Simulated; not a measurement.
# V4Hf2, PBE: a self-consistent calculation at fixed positions

Program: an electronic-structure code (development build), plane waves with its own PAW datasets. The cell is strained, with displaced atoms. It was generated, and needn't be a real material.

## Input

Lengths are in Å, energies in eV and positions fractional. Keys for the starting density, mixing and convergence are left out.

```yaml
crystal:
  lattice:
    - [0.008968, 3.878607, 3.722853]
    - [3.755262, 0.05157, 3.680251]
    - [3.785374, 3.866117, 0.021458]
  atoms:
    - { symbol: V, position: [0.65836, 0.589252, 0.628205] }
    - { symbol: V, position: [0.11874, 0.63318, 0.619303] }
    - { symbol: V, position: [0.617978, 0.606157, 0.166443] }
    - { symbol: V, position: [0.655417, 0.128599, 0.622643] }
    - { symbol: Hf, position: [0.965978, 0.009546, 0.002745] }
    - { symbol: Hf, position: [0.2457, 0.270947, 0.244388] }
kpoints:
  mp_grid: { grid: [4, 4, 4], shift: [0.5, 0.0, 0.0] }
magnetization:
  spin_polarized: false
scf:
  occupations: { method: fermi_dirac }
  lower_state_search: "off"
hamiltonian:
  pseudopotentials: { kind: paw }
  xc: pbe
basis:
  ecutwfc: 420
```

## Result

- Free energy: -43091.8970 eV per cell, -7181.9828 eV per atom (its zero depends on the PAW datasets)
- Energy extrapolated to zero smearing: -43091.7059 eV per cell
- Valence electrons: 104
- k-points at the start of the run: 32
- Spin: not polarised

Electrons near each atom are the smooth valence density's integral over a sphere (radii in Å: V 1.40, Hf 1.40). The spheres may overlap, only waves up to 11 Å⁻¹ are summed, and the values aren't ionic charges.

| Atom | Electrons |
|---|---|
| V 1 | 12.33 |
| V 2 | 12.26 |
| V 3 | 12.30 |
| V 4 | 12.34 |
| Hf 5 | 23.90 |
| Hf 6 | 23.90 |

Long-wave Fourier components of the smooth valence density, as its integral over the cell times exp(-iG·r), in electrons:

| h k l | d, Å | Re | Im |
|---|---|---|---|
| 1 1 1 | 4.379 | 5.91 | 11.4 |
| 1 0 0 | 4.367 | 9.74 | 0.71 |
| 0 0 1 | 4.347 | 4.78 | -8.67 |
| 0 1 0 | 4.301 | 1.53 | -10.0 |
| 1 0 1 | 3.846 | -2.96 | 2.82 |
| 0 1 1 | 3.766 | 3.33 | 0.49 |
| 1 1 0 | 3.690 | 3.77 | 4.97 |
| 1 1 2 | 2.705 | 32.4 | 3.31 |
| 2 1 1 | 2.686 | 30.7 | 2.61 |
| 1 -1 0 | 2.677 | 30.6 | 3.62 |
| 1 0 -1 | 2.643 | 31.3 | -1.78 |
| 0 1 -1 | 2.640 | 31.7 | -4.61 |
| 1 2 1 | 2.628 | 31.5 | -1.97 |
| 2 1 2 | 2.322 | 22.3 | -19.3 |

This state isn't known to be the ground state.
